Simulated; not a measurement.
# CLa3In, BLYP: a self-consistent calculation at fixed positions

Program: an electronic-structure code (development build), plane waves with its own PAW datasets. The cell is a known structure type with other elements put in, then strained and with its atoms displaced. It was generated, and needn't be a real material.

## Input

Lengths are in Å, energies in eV and positions fractional. Keys for the starting density, mixing and convergence are left out.

```yaml
crystal:
  lattice:
    - [5.155551, 0.130419, 0.071725]
    - [0.130419, 5.18654, -0.064541]
    - [0.071725, -0.064541, 5.003679]
  atoms:
    - { symbol: C, position: [0.5255, 0.512682, 0.514732] }
    - { symbol: La, position: [0.540399, 0.520748, 0.954628] }
    - { symbol: La, position: [0.018731, 0.470702, 0.531017] }
    - { symbol: La, position: [0.486304, 0.999435, 0.49743] }
    - { symbol: In, position: [0.001932, 0.984931, 0.011204] }
kpoints:
  mp_grid: { grid: [4, 4, 4], shift: [0.0, 0.0, 0.0] }
magnetization:
  spin_polarized: false
scf:
  occupations: { method: fermi_dirac, width: 0.0157 }
  lower_state_search: "off"
hamiltonian:
  pseudopotentials: { kind: paw }
  xc: blyp
basis:
  ecutwfc: 420
```

## Result

- Free energy: -24673.3473 eV per cell, -4934.6695 eV per atom (its zero depends on the PAW datasets)
- Energy extrapolated to zero smearing: -24673.3463 eV per cell
- Valence electrons: 50
- k-points at the start of the run: 36
- Spin: not polarised

Electrons near each atom are the smooth valence density's integral over a sphere (radii in Å: C 1.06, La 1.40, In 1.40). The spheres may overlap, only waves up to 11 Å⁻¹ are summed, and the values aren't ionic charges.

| Atom | Electrons |
|---|---|
| C 1 | 3.83 |
| La 2 | 8.48 |
| La 3 | 8.34 |
| La 4 | 8.32 |
| In 5 | 11.55 |

Long-wave Fourier components of the smooth valence density, as the integral over the cell of the density times exp(-iG·r), in electrons:

| h k l | d, Å | Re | Im |
|---|---|---|---|
| 0 1 0 | 5.180 | -0.23 | 0.94 |
| 1 0 0 | 5.149 | -0.09 | 0.81 |
| 0 0 1 | 5.001 | -0.43 | 2.99 |
| 1 1 0 | 3.749 | 6.19 | -2.94 |
| 0 1 -1 | 3.646 | 6.51 | 5.73 |
| 1 0 1 | 3.641 | 6.63 | 0.49 |
| 1 -1 0 | 3.562 | 6.72 | -0.70 |
| 0 1 1 | 3.551 | 6.50 | -1.30 |
| 1 0 -1 | 3.536 | 7.18 | 2.94 |
| 1 1 1 | 3.003 | 17.2 | 0.47 |
| 1 1 -1 | 2.996 | 15.9 | 0.33 |
| 1 -1 1 | 2.955 | 16.1 | -1.71 |
| 1 -1 -1 | 2.850 | 15.5 | -1.94 |
| 0 2 0 | 2.590 | 17.3 | 1.18 |

This state isn't known to be the ground state.
